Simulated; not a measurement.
# BaO3Sm, r2SCAN +U: a self-consistent calculation at fixed positions

Program: an electronic-structure code (development build), plane waves with its own PAW datasets. The cell is a known structure type with other elements put in, then strained and with its atoms displaced. It was generated, and needn't be a real material.

## Input

Lengths are in Å, energies in eV and positions fractional. Keys for the starting density, mixing and convergence are left out.

```yaml
crystal:
  lattice:
    - [4.343024, 0.005345, -0.002897]
    - [0.005345, 4.38989, 0.005016]
    - [-0.002897, 0.005016, 4.385792]
  atoms:
    - { symbol: Ba, position: [0.478637, 0.487879, 0.5177], spin: 0.0 }
    - { symbol: O, position: [0.514378, 0.010602, 0.023621], spin: 0.0 }
    - { symbol: O, position: [0.003485, 0.471104, 0.990079], spin: 0.0 }
    - { symbol: O, position: [0.999907, 0.026752, 0.519583], spin: 0.0 }
    - { symbol: Sm, position: [0.021765, 0.005776, 0.993968], spin: 5.0 }
kpoints:
  mp_grid: { grid: [4, 4, 4], shift: [0.0, 0.0, 0.5] }
magnetization:
  spin_polarized: true
  magnetic_field: 8.06
scf:
  occupations: { method: gaussian, width: 0.0131 }
hamiltonian:
  pseudopotentials: { kind: paw }
  xc: r2scan
  hubbard:
    projectors: all-electron-ortho-atomic
    sites: [{ species: Sm, l: f, u_eff: 4.94 }]
basis:
  ecutwfc: 500
```

## Result

- Free energy: -15933.3367 eV per cell, -3186.6673 eV per atom (its zero depends on the PAW datasets)
- Energy extrapolated to zero smearing: -15933.3367 eV per cell
- Valence electrons: 44
- k-points at the start of the run: 32
- Spin: collinear
- Total spin moment of the cell: about 5.0 μB

Electrons near each atom are the smooth valence density's integral over a sphere (radii in Å: Ba 1.40, O 0.95, Sm 1.40). The spheres may overlap, only waves up to 11 Å⁻¹ are summed, and the values aren't ionic charges. The spin moments are the program's own, from other spheres that don't overlap.

| Atom | Electrons | Spin moment, μB |
|---|---|---|
| Ba 1 | 7.31 | 0.00 |
| O 2 | 5.68 | 0.19 |
| O 3 | 5.69 | 0.18 |
| O 4 | 5.65 | -0.39 |
| Sm 5 | 14.16 | 4.74 |

Eigenvalues of the Hubbard occupation matrices (spin up; spin down):

- Sm 5 4f: 0.05 0.05 0.94 1.00 1.00 1.00 1.00; 0.00 0.01 0.01 0.01 0.02 0.02 0.02

Long-wave Fourier components of the smooth valence density, as its integral over the cell times exp(-iG·r), in electrons:

| h k l | d, Å | Re | Im |
|---|---|---|---|
| 0 1 0 | 4.390 | 11.2 | -3.10 |
| 0 0 1 | 4.386 | 11.2 | 1.27 |
| 1 0 0 | 4.343 | 11.1 | -1.94 |
| 0 1 1 | 3.106 | 8.11 | -0.89 |
| 0 1 -1 | 3.099 | 7.80 | 0.06 |
| 1 1 0 | 3.091 | 7.60 | -1.56 |
| 1 0 -1 | 3.088 | 7.61 | -1.92 |
| 1 0 1 | 3.084 | 7.92 | 1.07 |
| 1 -1 0 | 3.084 | 7.72 | 1.14 |
| 1 1 1 | 2.527 | -6.73 | 0.27 |
| 1 1 -1 | 2.526 | -7.13 | -2.40 |
| 1 -1 -1 | 2.526 | -6.81 | -1.99 |
| 1 -1 1 | 2.519 | -7.00 | 0.72 |
| 0 2 0 | 2.195 | 17.1 | -0.48 |

This state isn't known to be the ground state. An open f shell has many self-consistent states, and a run often ends in a higher one.
